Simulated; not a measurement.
# Co4B4, PBE: a self-consistent calculation at fixed positions

Program: an electronic-structure code (development build), plane waves with its own PAW datasets. The cell matches entry 1010478 of the Crystallography Open Database, at 1.033 times its volume per atom.

## Input

Lengths are in Å, energies in eV and positions fractional. Keys for the starting density, mixing and convergence are left out.

```yaml
crystal:
  lattice:
    - [3.991326, 0.0, 0.0]
    - [0.0, 5.300537, 0.0]
    - [0.0, 0.0, 3.343291]
  atoms:
    - { symbol: Co, position: [0.125, 0.18, 0.25] }
    - { symbol: Co, position: [0.875, 0.82, 0.75] }
    - { symbol: Co, position: [0.625, 0.32, 0.75] }
    - { symbol: Co, position: [0.375, 0.68, 0.25] }
    - { symbol: B, position: [0.64, 0.037, 0.25] }
    - { symbol: B, position: [0.36, 0.963, 0.75] }
    - { symbol: B, position: [0.14, 0.463, 0.75] }
    - { symbol: B, position: [0.86, 0.537, 0.25] }
kpoints:
  mp_grid: { grid: [5, 4, 5], shift: [0.5, 0.0, 0.0] }
magnetization:
  spin_polarized: false
scf:
  occupations: { method: fermi_dirac }
  lower_state_search: "off"
hamiltonian:
  pseudopotentials: { kind: paw }
  xc: pbe
basis:
  ecutwfc: 420
```

## Result

- Free energy: -21130.2831 eV per cell, -2641.2854 eV per atom (its zero depends on the PAW datasets)
- Energy extrapolated to zero smearing: -21130.2372 eV per cell
- Valence electrons: 80
- k-points at the start of the run: 27
- Spin: not polarised

Electrons near each atom are the smooth valence density's integral over a sphere (radii in Å: Co 1.39, B 1.15). The spheres may overlap, only waves up to 11 Å⁻¹ are summed, and the values aren't ionic charges.

| Atom | Electrons |
|---|---|
| Co 1 | 17.16 |
| Co 2 | 17.16 |
| Co 3 | 17.16 |
| Co 4 | 17.16 |
| B 5 | 2.96 |
| B 6 | 2.96 |
| B 7 | 2.96 |
| B 8 | 2.96 |

Long-wave Fourier components of the smooth valence density, as its integral over the cell times exp(-iG·r), in electrons:

| h k l | d, Å | Re | Im |
|---|---|---|---|
| 1 1 0 | 3.188 | 12.1 | 0.00 |
| 1 -1 0 | 3.188 | 12.1 | 0.00 |
| 0 2 0 | 2.650 | -26.2 | 0.00 |
| 1 0 1 | 2.563 | -29.4 | 0.00 |
| 1 0 -1 | 2.563 | 29.4 | 0.00 |
| 1 1 1 | 2.307 | -27.0 | 0.00 |
| 1 1 -1 | 2.307 | 27.0 | 0.00 |
| 1 -1 1 | 2.307 | 27.0 | 0.00 |
| 1 -1 -1 | 2.307 | -27.0 | 0.00 |
| 1 2 0 | 2.208 | -21.6 | 0.00 |
| 1 -2 0 | 2.208 | 21.6 | 0.00 |
| 0 2 1 | 2.077 | -31.3 | 0.00 |
| 0 2 -1 | 2.077 | 31.3 | 0.00 |
| 2 0 0 | 1.996 | -0.36 | 0.00 |

This state isn't known to be the ground state.
